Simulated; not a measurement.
# SiTe2O8Cs, a composed functional: a self-consistent calculation at fixed positions

Program: an electronic-structure code (development build), plane waves with its own PAW datasets. The cell is a known structure type with other elements put in, then strained and with its atoms displaced. It was generated, and needn't be a real material.

## Input

Lengths are in Å, energies in eV and positions fractional. Keys for the starting density, mixing and convergence are left out.

```yaml
crystal:
  lattice:
    - [5.137865, -0.000667, 0.00246]
    - [-2.56951, 4.445553, 0.000127]
    - [0.004704, 0.002997, 9.824654]
  atoms:
    - { symbol: Si, position: [0.972944, 0.98636, 0.468176] }
    - { symbol: Te, position: [0.347653, 0.688166, 0.677878] }
    - { symbol: Te, position: [0.700596, 0.345942, 0.291564] }
    - { symbol: O, position: [0.337061, 0.690399, 0.856583] }
    - { symbol: O, position: [0.651012, 0.343981, 0.136795] }
    - { symbol: O, position: [0.347474, 0.019173, 0.370309] }
    - { symbol: O, position: [0.928238, 0.28182, 0.36292] }
    - { symbol: O, position: [0.682797, 0.631801, 0.381179] }
    - { symbol: O, position: [0.686767, 0.97098, 0.614996] }
    - { symbol: O, position: [0.042716, 0.719565, 0.620829] }
    - { symbol: O, position: [0.309798, 0.317709, 0.604721] }
    - { symbol: Cs, position: [0.024643, 0.008532, 0.024186] }
kpoints:
  mp_grid: { grid: [4, 4, 2], shift: [0.0, 0.0, 0.0] }
magnetization:
  spin_polarized: false
scf:
  occupations: { method: fermi_dirac, width: 0.0472 }
  lower_state_search: "off"
hamiltonian:
  pseudopotentials: { kind: paw }
  xc: { exchange: { b88: 0.87, slater: 0.13 }, correlation: pbe }
basis:
  ecutwfc: 420
```

## Result

- Free energy: -24748.2598 eV per cell, -2062.3550 eV per atom (its zero depends on the PAW datasets)
- Energy extrapolated to zero smearing: -24748.2517 eV per cell
- Valence electrons: 93
- k-points at the start of the run: 20
- Spin: not polarised

Electrons near each atom are the smooth valence density's integral over a sphere (radii in Å: Si 1.40, Te 1.40, O 0.95, Cs 1.40). The spheres may overlap, only waves up to 11 Å⁻¹ are summed, and the values aren't ionic charges.

| Atom | Electrons |
|---|---|
| Si 1 | 3.55 |
| Te 2 | 15.86 |
| Te 3 | 17.67 |
| O 4 | 5.74 |
| O 5 | 6.11 |
| O 6 | 5.68 |
| O 7 | 6.19 |
| O 8 | 5.86 |
| O 9 | 5.83 |
| O 10 | 5.78 |
| O 11 | 5.59 |
| Cs 12 | 6.69 |

Long-wave Fourier components of the smooth valence density, as its integral over the cell times exp(-iG·r), in electrons:

| h k l | d, Å | Re | Im |
|---|---|---|---|
| 0 0 1 | 9.825 | -23.9 | -3.76 |
| 0 0 2 | 4.912 | -11.3 | -4.38 |
| 1 -1 0 | 4.449 | -10.5 | -2.07 |
| 1 0 0 | 4.448 | -8.69 | 2.14 |
| 0 1 0 | 4.445 | -6.36 | 1.00 |
| 1 0 1 | 4.054 | 30.8 | -2.75 |
| 1 -1 1 | 4.054 | -22.9 | -1.29 |
| 1 -1 -1 | 4.052 | 28.6 | -2.73 |
| 0 1 1 | 4.051 | -26.5 | 0.67 |
| 1 0 -1 | 4.050 | -24.7 | 1.77 |
| 0 1 -1 | 4.049 | 30.1 | -4.77 |
| 1 0 2 | 3.299 | 3.35 | -2.42 |
| 1 -1 2 | 3.298 | 20.1 | -1.56 |
| 0 1 2 | 3.297 | 17.6 | 0.31 |

This state isn't known to be the ground state.
